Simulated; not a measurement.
# Ba2Co2S6, a composed functional: a self-consistent calculation at fixed positions

Program: an electronic-structure code (development build), plane waves with its own PAW datasets. The cell is a known structure type with other elements put in, at an estimated volume. It was generated, and needn't be a real material.

## Input

Lengths are in Å, energies in eV and positions fractional. Keys for the starting density, mixing and convergence are left out.

```yaml
crystal:
  lattice:
    - [3.32530283, 5.65269987, 0.0]
    - [3.32530283, -5.65269987, 0.0]
    - [0.0, 0.0, -5.51107023]
  atoms:
    - { symbol: Ba, position: [0.3363, 0.6637, 0.75] }
    - { symbol: Ba, position: [0.6637, 0.3363, 0.25] }
    - { symbol: Co, position: [0.988, 0.988, 0.0] }
    - { symbol: Co, position: [0.012, 0.012, 0.5] }
    - { symbol: S, position: [0.8303, 0.1697, 0.75] }
    - { symbol: S, position: [0.1697, 0.8303, 0.25] }
    - { symbol: S, position: [0.3277, 0.1607, 0.7387] }
    - { symbol: S, position: [0.6723, 0.8393, 0.2387] }
    - { symbol: S, position: [0.1607, 0.3277, 0.2613] }
    - { symbol: S, position: [0.8393, 0.6723, 0.7613] }
kpoints:
  mp_grid: { grid: [3, 3, 3], shift: [0.0, 0.0, 0.5] }
magnetization:
  spin_polarized: false
scf:
  occupations: { method: fermi_dirac }
  lower_state_search: "off"
hamiltonian:
  pseudopotentials: { kind: paw }
  xc: { exchange: { slater: 0.11, rpw86: 0.89 }, correlation: pbe }
basis:
  ecutwfc: 420
```

## Result

- Free energy: -27691.2296 eV per cell, -2769.1230 eV per atom (its zero depends on the PAW datasets)
- Energy extrapolated to zero smearing: -27691.0413 eV per cell
- Valence electrons: 90
- k-points at the start of the run: 8
- Spin: not polarised

Electrons near each atom are the smooth valence density's integral over a sphere (radii in Å: Ba 1.40, Co 1.39, S 1.32). The spheres may overlap, only waves up to 11 Å⁻¹ are summed, and the values aren't ionic charges.

| Atom | Electrons |
|---|---|
| Ba 1 | 7.31 |
| Ba 2 | 7.31 |
| Co 3 | 16.96 |
| Co 4 | 16.96 |
| S 5 | 5.27 |
| S 6 | 5.27 |
| S 7 | 5.32 |
| S 8 | 5.32 |
| S 9 | 5.32 |
| S 10 | 5.32 |

Long-wave Fourier components of the smooth valence density, as its integral over the cell times exp(-iG·r), in electrons:

| h k l | d, Å | Re | Im |
|---|---|---|---|
| 0 1 0 | 5.732 | 28.7 | 0.00 |
| 1 0 0 | 5.732 | 28.7 | 0.00 |
| 1 -1 0 | 5.653 | 28.7 | 0.00 |
| 0 1 1 | 3.973 | -2.46 | 3.07 |
| 0 1 -1 | 3.973 | 2.46 | 3.07 |
| 1 0 1 | 3.973 | 2.46 | 3.07 |
| 1 0 -1 | 3.973 | -2.46 | 3.07 |
| 1 -1 1 | 3.946 | -2.37 | 0.00 |
| 1 -1 -1 | 3.946 | 2.37 | 0.00 |
| 1 1 0 | 3.325 | 27.7 | 0.00 |
| 1 -2 0 | 3.279 | 27.7 | 0.00 |
| 2 -1 0 | 3.279 | 27.7 | 0.00 |
| 0 2 0 | 2.866 | 14.0 | 0.00 |
| 2 0 0 | 2.866 | 14.0 | 0.00 |

This state isn't known to be the ground state.
